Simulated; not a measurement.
# RuHo, PBE: a self-consistent calculation at fixed positions

Program: an electronic-structure code (development build), plane waves with its own PAW datasets. The cell is a known structure type with other elements put in, then strained and with its atoms displaced. It was generated, and needn't be a real material.

## Input

Lengths are in Å, energies in eV and positions fractional. Keys for the starting density, mixing and convergence are left out.

```yaml
crystal:
  lattice:
    - [3.325649, 0.021855, -0.005862]
    - [0.021855, 3.364252, -0.002786]
    - [-0.005862, -0.002786, 3.342095]
  atoms:
    - { symbol: Ru, position: [0.525514, 0.496342, 0.525825], spin: 2.0 }
    - { symbol: Ho, position: [0.030293, 0.05267, 0.051586], spin: -4.0 }
kpoints:
  mp_grid: { grid: [5, 5, 5], shift: [0.0, 0.0, 0.5] }
magnetization:
  spin_polarized: true
scf:
  occupations: { method: fermi_dirac }
hamiltonian:
  pseudopotentials: { kind: paw }
  xc: pbe
basis:
  ecutwfc: 420
```

## Result

- Free energy: -17198.1441 eV per cell, -8599.0721 eV per atom (its zero depends on the PAW datasets)
- Energy extrapolated to zero smearing: -17198.0871 eV per cell
- Valence electrons: 37
- k-points at the start of the run: 63
- Spin: collinear
- Total spin moment of the cell: about -4.1 μB

Electrons near each atom are the smooth valence density's integral over a sphere (radii in Å: Ru 1.40, Ho 1.40). The spheres may overlap, only waves up to 11 Å⁻¹ are summed, and the values aren't ionic charges. The spin moments are the program's own, from other spheres that don't overlap.

| Atom | Electrons | Spin moment, μB |
|---|---|---|
| Ru 1 | 15.17 | -0.23 |
| Ho 2 | 19.15 | -3.84 |

Long-wave Fourier components of the smooth valence density, as its integral over the cell times exp(-iG·r), in electrons:

| h k l | d, Å | Re | Im |
|---|---|---|---|
| 0 1 0 | 3.364 | 3.07 | -5.00 |
| 0 0 1 | 3.342 | 3.21 | -2.90 |
| 1 0 0 | 3.325 | 3.72 | -1.04 |
| 1 1 0 | 2.381 | 17.1 | -6.56 |
| 0 1 -1 | 2.373 | 18.5 | 1.30 |
| 0 1 1 | 2.369 | 16.2 | -7.78 |
| 1 0 -1 | 2.361 | 18.4 | 1.49 |
| 1 0 1 | 2.353 | 16.6 | -7.76 |
| 1 -1 0 | 2.350 | 18.1 | 0.20 |
| 1 1 -1 | 1.942 | 3.31 | -1.89 |
| 1 1 1 | 1.936 | 0.74 | -5.06 |
| 1 -1 -1 | 1.923 | 2.53 | 4.07 |
| 1 -1 1 | 1.921 | 3.63 | 0.20 |
| 0 2 0 | 1.682 | 9.79 | -4.27 |

This state isn't known to be the ground state. An open f shell has many self-consistent states, and a run often ends in a higher one.
